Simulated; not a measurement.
# Sb2Se4Sn, a composed functional: a self-consistent calculation at fixed positions

Program: an electronic-structure code (development build), plane waves with its own PAW datasets. The cell is a known structure type with other elements put in, then strained and with its atoms displaced. It was generated, and needn't be a real material.

## Input

Lengths are in Å, energies in eV and positions fractional. Keys for the starting density, mixing and convergence are left out.

```yaml
crystal:
  lattice:
    - [0.092329, 5.817089, -0.038539]
    - [5.898501, 0.092329, -0.082346]
    - [3.077783, 2.993258, -5.902793]
  atoms:
    - { symbol: Sb, position: [0.504467, 0.494207, 0.999867] }
    - { symbol: Sb, position: [0.234531, 0.744046, 0.512646] }
    - { symbol: Se, position: [0.874388, 0.30022, 0.781378] }
    - { symbol: Se, position: [0.681073, 0.655423, 0.218491] }
    - { symbol: Se, position: [0.344157, 0.90901, 0.780359] }
    - { symbol: Se, position: [0.097117, 0.128646, 0.217246] }
    - { symbol: Sn, position: [0.763436, 0.254567, 0.495398] }
kpoints:
  mp_grid: { grid: [4, 4, 3], shift: [0.0, 0.5, 0.0] }
magnetization:
  spin_polarized: false
scf:
  occupations: { method: fermi_dirac }
  lower_state_search: "off"
hamiltonian:
  pseudopotentials: { kind: paw }
  xc: { exchange: { rpbe: 0.86, slater: 0.14 }, correlation: vwn5 }
basis:
  ecutwfc: 420
```

## Result

- Free energy: -41084.9097 eV per cell, -5869.2728 eV per atom (its zero depends on the PAW datasets)
- Energy extrapolated to zero smearing: -41084.8485 eV per cell
- Valence electrons: 108
- k-points at the start of the run: 24
- Spin: not polarised

Electrons near each atom are the smooth valence density's integral over a sphere (radii in Å: Sb 1.40, Se 1.40, Sn 1.40). The spheres may overlap, only waves up to 11 Å⁻¹ are summed, and the values aren't ionic charges.

| Atom | Electrons |
|---|---|
| Sb 1 | 13.09 |
| Sb 2 | 12.98 |
| Se 3 | 15.10 |
| Se 4 | 15.08 |
| Se 5 | 15.06 |
| Se 6 | 15.12 |
| Sn 7 | 12.42 |

Long-wave Fourier components of the smooth valence density, as its integral over the cell times exp(-iG·r), in electrons:

| h k l | d, Å | Re | Im |
|---|---|---|---|
| 0 0 1 | 5.840 | -0.43 | 0.74 |
| 0 1 1 | 5.322 | -3.83 | 3.24 |
| 1 0 1 | 5.232 | -5.07 | -1.62 |
| 0 1 0 | 5.205 | -3.67 | -3.76 |
| 1 0 0 | 5.179 | -2.37 | 2.48 |
| 1 1 1 | 4.206 | -9.37 | 1.02 |
| 1 -1 0 | 4.076 | -8.01 | 0.34 |
| 1 1 2 | 3.461 | 27.8 | 44.0 |
| 1 1 0 | 3.367 | 28.9 | -43.4 |
| 1 -1 -1 | 3.359 | 28.7 | 43.6 |
| 1 -1 1 | 3.326 | 28.3 | -44.0 |
| 0 1 2 | 3.291 | -12.9 | 5.01 |
| 1 0 2 | 3.254 | -13.6 | -3.96 |
| 1 0 -1 | 3.217 | -15.7 | 4.23 |

This state isn't known to be the ground state.
